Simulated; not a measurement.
# Gd4C4B3, PBE: a self-consistent calculation at fixed positions

Program: an electronic-structure code (development build), plane waves with its own PAW datasets. The cell matches entry 4321692 of the Crystallography Open Database, at 1.007 times its volume per atom.

## Input

Lengths are in Å, energies in eV and positions fractional. Keys for the starting density, mixing and convergence are left out.

```yaml
crystal:
  lattice:
    - [3.645367, 0.0, 0.0]
    - [-0.015425, 3.682422, 0.0]
    - [-1.400144, -0.697852, 11.773785]
  atoms:
    - { symbol: Gd, position: [0.198, 0.9717, 0.34983] }
    - { symbol: Gd, position: [0.802, 0.0283, 0.65017] }
    - { symbol: Gd, position: [0.6124, 0.4354, 0.13729] }
    - { symbol: Gd, position: [0.3876, 0.5646, 0.86271] }
    - { symbol: C, position: [0.123, 0.927, 0.1202] }
    - { symbol: C, position: [0.877, 0.073, 0.8798] }
    - { symbol: C, position: [0.697, 0.464, 0.3317] }
    - { symbol: C, position: [0.303, 0.536, 0.6683] }
    - { symbol: B, position: [0.0, 0.0, 0.0] }
    - { symbol: B, position: [0.74, 0.477, 0.455] }
    - { symbol: B, position: [0.26, 0.523, 0.545] }
kpoints:
  mp_grid: { grid: [5, 5, 2], shift: [0.5, 0.0, 0.0] }
magnetization:
  spin_polarized: false
scf:
  occupations: { method: fermi_dirac }
  lower_state_search: "off"
hamiltonian:
  pseudopotentials: { kind: paw }
  xc: pbe
basis:
  ecutwfc: 420
```

## Result

- Free energy: -38776.0523 eV per cell, -3525.0957 eV per atom (its zero depends on the PAW datasets)
- Energy extrapolated to zero smearing: -38774.5367 eV per cell
- Valence electrons: 97
- k-points at the start of the run: 26
- Spin: not polarised

Electrons near each atom are the smooth valence density's integral over a sphere (radii in Å: Gd 1.40, C 1.06, B 1.15). The spheres may overlap, only waves up to 11 Å⁻¹ are summed, and the values aren't ionic charges.

| Atom | Electrons |
|---|---|
| Gd 1 | 15.87 |
| Gd 2 | 15.87 |
| Gd 3 | 15.98 |
| Gd 4 | 15.98 |
| C 5 | 3.88 |
| C 6 | 3.88 |
| C 7 | 4.01 |
| C 8 | 4.01 |
| B 9 | 3.58 |
| B 10 | 3.16 |
| B 11 | 3.16 |

Long-wave Fourier components of the smooth valence density, as the integral over the cell of the density times exp(-iG·r), in electrons:

| h k l | d, Å | Re | Im |
|---|---|---|---|
| 0 0 1 | 11.774 | 1.39 | 0.00 |
| 0 0 2 | 5.887 | -11.0 | 0.00 |
| 0 0 3 | 3.925 | 4.00 | 0.00 |
| 0 1 0 | 3.676 | -0.62 | 0.00 |
| 1 0 0 | 3.620 | -6.90 | 0.00 |
| 1 0 -1 | 3.581 | -6.98 | 0.00 |
| 0 1 -1 | 3.570 | -13.5 | 0.00 |
| 0 1 1 | 3.451 | -19.7 | 0.00 |
| 1 0 1 | 3.350 | -13.7 | 0.00 |
| 1 0 -2 | 3.260 | -22.1 | 0.00 |
| 0 1 -2 | 3.204 | 7.20 | 0.00 |
| 0 1 2 | 3.038 | -10.1 | 0.00 |
| 0 0 4 | 2.943 | -40.9 | 0.00 |
| 1 0 2 | 2.933 | 25.8 | 0.00 |

This state isn't known to be the ground state. Spin polarisation was switched off, and a magnetic state may lie much lower.
